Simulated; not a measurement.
# Ho2Ni4, PBE: a self-consistent calculation at fixed positions

Program: an electronic-structure code (development build), plane waves with its own PAW datasets. The cell matches entry 1538295 of the Crystallography Open Database, at 1.036 times its volume per atom.

## Input

Lengths are in Å, energies in eV and positions fractional. Keys for the starting density, mixing and convergence are left out.

```yaml
crystal:
  lattice:
    - [0.0, 3.6088358, 3.6088358]
    - [3.6088358, 0.0, 3.6088358]
    - [3.6088358, 3.6088358, 0.0]
  atoms:
    - { symbol: Ho, position: [0.0, 0.0, 0.0], spin: 4.0 }
    - { symbol: Ho, position: [0.25, 0.25, 0.25], spin: 4.0 }
    - { symbol: Ni, position: [0.625, 0.625, 0.625], spin: 2.0 }
    - { symbol: Ni, position: [0.125, 0.625, 0.625], spin: 2.0 }
    - { symbol: Ni, position: [0.625, 0.625, 0.125], spin: 2.0 }
    - { symbol: Ni, position: [0.625, 0.125, 0.625], spin: 2.0 }
kpoints:
  mp_grid: { grid: [4, 4, 4], shift: [0.0, 0.0, 0.0] }
magnetization:
  spin_polarized: true
scf:
  occupations: { method: fermi_dirac, width: 0.0742 }
hamiltonian:
  pseudopotentials: { kind: paw }
  xc: pbe
basis:
  ecutwfc: 420
```

## Result

- Free energy: -45999.9071 eV per cell, -7666.6512 eV per atom (its zero depends on the PAW datasets)
- Energy extrapolated to zero smearing: -45999.8279 eV per cell
- Valence electrons: 114
- k-points at the start of the run: 36 (the crystal's symmetry wasn't imposed)
- Spin: collinear
- Total spin moment of the cell: about 7.5 μB

Electrons near each atom are the smooth valence density's integral over a sphere (radii in Å: Ho 1.40, Ni 1.38). The spheres may overlap, only waves up to 11 Å⁻¹ are summed, and the values aren't ionic charges. The spin moments are the program's own, from other spheres that don't overlap.

| Atom | Electrons | Spin moment, μB |
|---|---|---|
| Ho 1 | 18.99 | 3.63 |
| Ho 2 | 18.99 | 3.63 |
| Ni 3 | 17.69 | 0.06 |
| Ni 4 | 17.69 | 0.07 |
| Ni 5 | 17.69 | 0.06 |
| Ni 6 | 17.69 | 0.06 |

Long-wave Fourier components of the smooth valence density, as its integral over the cell times exp(-iG·r), in electrons:

| h k l | d, Å | Re | Im |
|---|---|---|---|
| 0 0 1 | 4.167 | -5.63 | 5.63 |
| 0 1 0 | 4.167 | -5.63 | 5.63 |
| 1 0 0 | 4.167 | -5.63 | 5.63 |
| 1 1 1 | 4.167 | -5.63 | -5.63 |
| 0 1 -1 | 2.552 | 23.8 | 0.00 |
| 1 0 -1 | 2.552 | 23.8 | 0.00 |
| 1 1 2 | 2.552 | 23.8 | 0.00 |
| 1 2 1 | 2.552 | 23.8 | 0.00 |
| 1 -1 0 | 2.552 | 23.8 | 0.00 |
| 2 1 1 | 2.552 | 23.8 | 0.00 |
| 0 1 2 | 2.176 | 26.1 | 26.1 |
| 0 2 1 | 2.176 | 26.1 | 26.1 |
| 1 0 2 | 2.176 | 26.1 | 26.1 |
| 1 1 -1 | 2.176 | 26.1 | -26.1 |

This state isn't known to be the ground state. An open f shell has many self-consistent states, and a run often ends in a higher one.
